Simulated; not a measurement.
# Hf4C4, PBE0: a self-consistent calculation at fixed positions

Program: an electronic-structure code (development build), plane waves with its own PAW datasets. The cell is strained, with displaced atoms. It was generated, and needn't be a real material.

## Input

Lengths are in Å, energies in eV and positions fractional. Keys for the starting density, mixing and convergence are left out.

```yaml
crystal:
  lattice:
    - [-2.199985, -0.062596, 2.195868]
    - [2.167659, -4.54056, 2.288733]
    - [2.226914, 4.474623, 2.097605]
  atoms:
    - { symbol: Hf, position: [0.003602, 0.010174, 0.022084] }
    - { symbol: Hf, position: [0.980159, 0.479378, 0.479338] }
    - { symbol: Hf, position: [0.548453, 0.000601, 0.493938] }
    - { symbol: Hf, position: [0.503732, 0.506008, 0.991485] }
    - { symbol: C, position: [0.00271, 0.252166, 0.756759] }
    - { symbol: C, position: [0.997648, 0.754299, 0.269324] }
    - { symbol: C, position: [0.4678, 0.239253, 0.23028] }
    - { symbol: C, position: [0.476778, 0.74528, 0.744243] }
kpoints:
  mp_grid: { grid: [4, 2, 3], shift: [0, 0, 0] }
magnetization:
  spin_polarized: false
scf:
  occupations: { method: fermi_dirac, width: 0.1455 }
hamiltonian:
  pseudopotentials: { kind: paw }
  xc: pbe0
basis:
  ecutwfc: 420
```

## Result

The hybrid ran on the mesh above. Its free energy and density were then corrected to a 6×4×4 mesh, by adding the change that a PBE run showed between the two meshes.

- Free energy: -63886.0888 eV per cell, -7985.7611 eV per atom (its zero depends on the PAW datasets)
- Valence electrons: 120
- k-points at the start of the run: 14
- Spin: not polarised

Electrons near each atom are the smooth valence density's integral over a sphere (radii in Å: Hf 1.40, C 1.06). The spheres may overlap, only waves up to 11 Å⁻¹ are summed, and the values aren't ionic charges.

| Atom | Electrons |
|---|---|
| Hf 1 | 24.82 |
| Hf 2 | 24.69 |
| Hf 3 | 24.77 |
| Hf 4 | 24.67 |
| C 5 | 4.15 |
| C 6 | 4.21 |
| C 7 | 4.33 |
| C 8 | 4.02 |

Long-wave Fourier components of the smooth valence density, as its integral over the cell times exp(-iG·r), in electrons:

| h k l | d, Å | Re | Im |
|---|---|---|---|
| 0 1 0 | 5.163 | 0.35 | -3.54 |
| 0 0 1 | 5.062 | -0.01 | -5.54 |
| 0 1 -1 | 4.504 | 0.05 | 3.84 |
| 1 0 0 | 3.107 | 0.78 | 6.70 |
| 0 1 1 | 3.104 | -0.91 | -1.13 |
| 0 2 -1 | 2.726 | 0.11 | -3.34 |
| 1 1 0 | 2.687 | 0.92 | -1.53 |
| 0 1 -2 | 2.681 | 0.55 | 6.61 |
| 1 0 -1 | 2.677 | -1.29 | -2.29 |
| 1 -1 0 | 2.638 | 0.86 | 5.63 |
| 1 0 1 | 2.619 | -0.65 | -11.2 |
| 1 1 -1 | 2.606 | 53.4 | -5.25 |
| 0 2 0 | 2.581 | 53.6 | 0.47 |
| 0 0 2 | 2.531 | 52.3 | 2.56 |

This state isn't known to be the ground state.
